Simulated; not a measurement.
# NaO2CuNi, HSE06: a self-consistent calculation at fixed positions

Program: an electronic-structure code (development build), plane waves with its own PAW datasets. The cell is a crystal's, with a point defect. It was generated, and needn't be a real material.

## Input

Lengths are in Å, energies in eV and positions fractional. Keys for the starting density, mixing and convergence are left out.

```yaml
crystal:
  lattice:
    - [0.026693, 2.976801, -0.009874]
    - [3.465144, -1.457547, -0.001993]
    - [-0.03412, 1.506724, -5.717502]
  atoms:
    - { symbol: Na, position: [0.489869, 0.505202, 0.501933] }
    - { symbol: O, position: [0.322295, 0.899415, 0.223367] }
    - { symbol: O, position: [0.667676, 0.101674, 0.77936] }
    - { symbol: Cu, position: [0.998467, 0.009274, 0.000292], spin: 1.0 }
    - { symbol: Ni, position: [0.336607, 0.577216, 0.003745], spin: -2.0 }
kpoints:
  mp_grid: { grid: [7, 5, 3], shift: [0, 0, 0] }
magnetization:
  spin_polarized: true
scf:
  occupations: { method: fermi_dirac }
hamiltonian:
  pseudopotentials: { kind: paw }
  xc: hse06
basis:
  ecutwfc: 420
```

## Result

- Free energy: -15078.5134 eV per cell, -3015.7027 eV per atom (its zero depends on the PAW datasets)
- Energy extrapolated to zero smearing: -15078.5133 eV per cell
- Valence electrons: 58
- k-points at the start of the run: 53
- Spin: collinear
- Total spin moment of the cell: about 0.0 μB

Electrons near each atom are the smooth valence density's integral over a sphere (radii in Å: Na 1.40, O 0.95, Cu 1.40, Ni 1.38). The spheres may overlap, only waves up to 11 Å⁻¹ are summed, and the values aren't ionic charges. The spin moments are the program's own, from other spheres that don't overlap.

| Atom | Electrons | Spin moment, μB |
|---|---|---|
| Na 1 | 8.23 | 0.00 |
| O 2 | 5.79 | 0.15 |
| O 3 | 5.62 | 0.14 |
| Cu 4 | 20.01 | 0.54 |
| Ni 5 | 19.01 | -0.68 |

Long-wave Fourier components of the smooth valence density, as its integral over the cell times exp(-iG·r), in electrons:

| h k l | d, Å | Re | Im |
|---|---|---|---|
| 0 0 1 | 5.713 | 27.8 | -0.34 |
| 0 1 0 | 3.478 | 3.35 | 6.10 |
| 0 1 -1 | 2.979 | 4.77 | 5.11 |
| 0 1 1 | 2.962 | 15.5 | 5.37 |
| 0 0 2 | 2.856 | 25.9 | -0.71 |
| 1 0 1 | 2.680 | 5.32 | -10.5 |
| 1 0 0 | 2.675 | -3.08 | -11.3 |
| 1 -1 1 | 2.650 | 3.55 | 12.9 |
| 1 -1 0 | 2.640 | 13.3 | 14.0 |
| 1 0 2 | 2.236 | 1.17 | -9.61 |
| 1 0 -1 | 2.228 | 17.9 | -9.16 |
| 1 -1 2 | 2.222 | 24.1 | 12.7 |
| 0 1 -2 | 2.214 | -10.4 | 4.17 |
| 1 -1 -1 | 2.204 | 8.81 | 11.7 |

This state isn't known to be the ground state.
